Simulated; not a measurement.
# O2Ho2Se, PBEsol with spin-orbit coupling: a self-consistent calculation at fixed positions

Program: an electronic-structure code (development build), plane waves with its own PAW datasets. The cell matches entry 2310836 of the Crystallography Open Database, at 1.044 times its volume per atom.

## Input

Lengths are in Å, energies in eV and positions fractional. Keys for the starting density, mixing and convergence are left out.

```yaml
crystal:
  lattice:
    - [3.861756, 0.0, 0.0]
    - [-1.930878, 3.34438, 0.0]
    - [0.0, 0.0, 6.863315]
  atoms:
    - { symbol: O, position: [0.3333, 0.6667, 0.62] }
    - { symbol: O, position: [0.6667, 0.3333, 0.38] }
    - { symbol: Ho, position: [0.3333, 0.6667, 0.29], spin: 4, spin_axis: [-0.00231, 0.71132, -0.70286] }
    - { symbol: Ho, position: [0.6667, 0.3333, 0.71], spin: 4, spin_axis: [-0.00231, 0.71132, -0.70286] }
    - { symbol: Se, position: [0.0, 0.0, 0.0] }
kpoints:
  mp_grid: { grid: [5, 5, 3], shift: [0.0, 0.0, 0.0] }
magnetization:
  noncollinear: true
  spin_orbit: true
scf:
  occupations: { method: fermi_dirac }
hamiltonian:
  pseudopotentials: { kind: paw_fr }
  xc: pbesol
basis:
  ecutwfc: 420
```

## Result

- Free energy: -28997.2754 eV per cell, -5799.4551 eV per atom (its zero depends on the PAW datasets)
- Energy extrapolated to zero smearing: -28997.2173 eV per cell
- Valence electrons: 70
- k-points at the start of the run: 38
- Spin: spinor wavefunctions
- Total spin moment of the cell: about (0.0, 0.2, -7.5) μB

Electrons near each atom are the smooth valence density's integral over a sphere (radii in Å: O 0.95, Ho 1.40, Se 1.40). The spheres may overlap, only waves up to 11 Å⁻¹ are summed, and the values aren't ionic charges. The spin moments are the program's own, under a smooth weight round each atom that overlaps its neighbours', so an atom can show some of a neighbour's spin and they needn't add up to the total.

| Atom | Electrons | Spin moment (x, y, z), μB |
|---|---|---|
| O 1 | 5.67 | 0.00, 0.00, -0.14 |
| O 2 | 5.67 | 0.00, 0.00, -0.14 |
| Ho 3 | 18.90 | 0.02, 0.11, -3.54 |
| Ho 4 | 18.90 | 0.02, 0.11, -3.54 |
| Se 5 | 15.14 | 0.00, 0.00, -0.05 |

Long-wave Fourier components of the smooth valence density, as its integral over the cell times exp(-iG·r), in electrons:

| h k l | d, Å | Re | Im |
|---|---|---|---|
| 0 0 1 | 6.863 | -2.93 | 0.00 |
| 0 0 2 | 3.432 | -13.1 | 0.00 |
| 0 1 0 | 3.344 | -7.63 | 0.00 |
| 1 0 0 | 3.344 | -7.63 | 0.00 |
| 1 -1 0 | 3.344 | -7.65 | 0.00 |
| 0 1 1 | 3.006 | 34.8 | 0.00 |
| 0 1 -1 | 3.006 | 0.45 | 0.00 |
| 1 0 1 | 3.006 | 0.45 | 0.00 |
| 1 0 -1 | 3.006 | 34.8 | 0.00 |
| 1 -1 1 | 3.006 | 34.8 | 0.00 |
| 1 -1 -1 | 3.006 | 0.46 | 0.00 |
| 0 1 2 | 2.395 | 15.9 | 0.00 |
| 0 1 -2 | 2.395 | 21.7 | 0.00 |
| 1 0 2 | 2.395 | 21.7 | 0.00 |

This state isn't known to be the ground state. An open f shell has many self-consistent states, and a run often ends in a higher one.
